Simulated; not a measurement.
# Pr2Sn6, PBE: a self-consistent calculation at fixed positions

Program: an electronic-structure code (development build), plane waves with its own PAW datasets. The cell matches entry 1537948 of the Crystallography Open Database, at 1.044 times its volume per atom.

## Input

Lengths are in Å, energies in eV and positions fractional. Keys for the starting density, mixing and convergence are left out.

```yaml
crystal:
  lattice:
    - [4.78444178, 4.78444178, 0.0]
    - [4.78444178, -4.78444178, 0.0]
    - [0.0, 0.0, 4.78444178]
  atoms:
    - { symbol: Pr, position: [0.0, 0.0, 0.0], spin: 2.0 }
    - { symbol: Pr, position: [0.5, 0.5, 0.0], spin: -2.0 }
    - { symbol: Sn, position: [0.25, 0.75, 0.5], spin: 0.0 }
    - { symbol: Sn, position: [0.75, 0.25, 0.5], spin: 0.0 }
    - { symbol: Sn, position: [0.25, 0.25, 0.5], spin: 0.0 }
    - { symbol: Sn, position: [0.75, 0.75, 0.5], spin: 0.0 }
    - { symbol: Sn, position: [0.0, 0.5, 0.0], spin: 0.0 }
    - { symbol: Sn, position: [0.5, 0.0, 0.0], spin: 0.0 }
kpoints:
  mp_grid: { grid: [3, 3, 4], shift: [0.5, 0.5, 0.0] }
magnetization:
  spin_polarized: true
scf:
  occupations: { method: gaussian, width: 0.0142 }
hamiltonian:
  pseudopotentials: { kind: paw }
  xc: pbe
basis:
  ecutwfc: 420
```

## Result

- Free energy: -50018.6146 eV per cell, -6252.3268 eV per atom (its zero depends on the PAW datasets)
- Energy extrapolated to zero smearing: -50018.6132 eV per cell
- Valence electrons: 110
- k-points at the start of the run: 19 (the crystal's symmetry wasn't imposed)
- Spin: collinear
- Total spin moment of the cell: about 0.0 μB

Electrons near each atom are the smooth valence density's integral over a sphere (radii in Å: Pr 1.40, Sn 1.40). The spheres may overlap, only waves up to 11 Å⁻¹ are summed, and the values aren't ionic charges. The spin moments are the program's own, from other spheres that don't overlap.

| Atom | Electrons | Spin moment, μB |
|---|---|---|
| Pr 1 | 10.46 | 2.21 |
| Pr 2 | 10.46 | -2.21 |
| Sn 3 | 12.19 | 0.00 |
| Sn 4 | 12.19 | 0.00 |
| Sn 5 | 12.19 | 0.00 |
| Sn 6 | 12.19 | 0.00 |
| Sn 7 | 12.20 | 0.00 |
| Sn 8 | 12.20 | 0.00 |

Long-wave Fourier components of the smooth valence density, as its integral over the cell times exp(-iG·r), in electrons:

| h k l | d, Å | Re | Im |
|---|---|---|---|
| 1 1 0 | 4.784 | -4.00 | 0.00 |
| 0 0 1 | 4.784 | -3.99 | 0.00 |
| 1 -1 0 | 4.784 | -3.99 | 0.00 |
| 1 1 1 | 3.383 | -4.92 | 0.00 |
| 1 1 -1 | 3.383 | -4.92 | 0.00 |
| 2 0 0 | 3.383 | -4.92 | 0.00 |
| 0 2 0 | 3.383 | -4.92 | 0.00 |
| 1 -1 1 | 3.383 | -4.93 | 0.00 |
| 1 -1 -1 | 3.383 | -4.93 | 0.00 |
| 0 2 1 | 2.762 | 55.1 | 0.00 |
| 0 2 -1 | 2.762 | 55.1 | 0.00 |
| 2 0 1 | 2.762 | 55.1 | 0.00 |
| 2 0 -1 | 2.762 | 55.1 | 0.00 |
| 2 2 0 | 2.392 | 46.5 | 0.00 |

This state isn't known to be the ground state. An open f shell has many self-consistent states, and a run often ends in a higher one.
